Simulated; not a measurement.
# LuGe6Cl6, r2SCAN: a self-consistent calculation at fixed positions

Program: an electronic-structure code (development build), plane waves with its own PAW datasets. The cell is a known structure type with other elements put in, then strained and with its atoms displaced. It was generated, and needn't be a real material.

## Input

Lengths are in Å, energies in eV and positions fractional. Keys for the starting density, mixing and convergence are left out.

```yaml
crystal:
  lattice:
    - [3.027559, 5.164032, -0.004017]
    - [-2.966933, 5.12903, 0.002229]
    - [-0.010023, -0.001656, 9.460645]
  atoms:
    - { symbol: Lu, position: [0.037762, 0.998116, 0.994143] }
    - { symbol: Ge, position: [0.339037, 0.346519, 0.494017] }
    - { symbol: Ge, position: [0.618958, 0.69944, 0.511648] }
    - { symbol: Ge, position: [0.359367, 0.309697, 0.01458] }
    - { symbol: Ge, position: [0.648131, 0.65265, 0.000262] }
    - { symbol: Ge, position: [0.993134, 0.99403, 0.334455] }
    - { symbol: Ge, position: [0.973422, 0.969807, 0.655482] }
    - { symbol: Cl, position: [0.539356, 0.446936, 0.263491] }
    - { symbol: Cl, position: [0.489125, 0.042501, 0.253594] }
    - { symbol: Cl, position: [0.978285, 0.534793, 0.246128] }
    - { symbol: Cl, position: [0.01385, 0.494157, 0.733378] }
    - { symbol: Cl, position: [0.486219, 0.008208, 0.745624] }
    - { symbol: Cl, position: [0.510707, 0.495356, 0.724594] }
kpoints:
  mp_grid: { grid: [4, 4, 2], shift: [0.0, 0.5, 0.0] }
magnetization:
  spin_polarized: false
scf:
  occupations: { method: fermi_dirac, width: 0.0855 }
  lower_state_search: "off"
hamiltonian:
  pseudopotentials: { kind: paw }
  xc: r2scan
basis:
  ecutwfc: 500
```

## Result

- Free energy: -47060.0965 eV per cell, -3620.0074 eV per atom (its zero depends on the PAW datasets)
- Energy extrapolated to zero smearing: -47060.0132 eV per cell
- Valence electrons: 151
- k-points at the start of the run: 16
- Spin: not polarised

Electrons near each atom are the smooth valence density's integral over a sphere (radii in Å: Lu 1.40, Ge 1.40, Cl 1.28). The spheres may overlap, only waves up to 11 Å⁻¹ are summed, and the values aren't ionic charges.

| Atom | Electrons |
|---|---|
| Lu 1 | 22.57 |
| Ge 2 | 12.40 |
| Ge 3 | 12.37 |
| Ge 4 | 12.48 |
| Ge 5 | 12.47 |
| Ge 6 | 12.39 |
| Ge 7 | 12.40 |
| Cl 8 | 6.26 |
| Cl 9 | 6.27 |
| Cl 10 | 6.21 |
| Cl 11 | 6.21 |
| Cl 12 | 6.22 |
| Cl 13 | 6.24 |

Long-wave Fourier components of the smooth valence density, as its integral over the cell times exp(-iG·r), in electrons:

| h k l | d, Å | Re | Im |
|---|---|---|---|
| 0 0 1 | 9.461 | 7.13 | -0.44 |
| 1 0 0 | 5.206 | 3.53 | -3.04 |
| 0 1 0 | 5.154 | 12.3 | 0.45 |
| 1 1 0 | 5.146 | 13.5 | 1.41 |
| 0 0 2 | 4.730 | 25.4 | -4.28 |
| 1 0 -1 | 4.565 | 9.63 | -4.35 |
| 1 0 1 | 4.558 | 8.51 | -3.48 |
| 0 1 1 | 4.529 | 4.11 | -3.26 |
| 0 1 -1 | 4.522 | 13.7 | -4.12 |
| 1 1 -1 | 4.521 | 5.89 | -8.44 |
| 1 1 1 | 4.520 | 9.23 | -8.44 |
| 1 0 -2 | 3.505 | -10.1 | -9.78 |
| 1 0 2 | 3.498 | -6.87 | -5.06 |
| 0 1 2 | 3.488 | 0.80 | 4.90 |

This state isn't known to be the ground state.
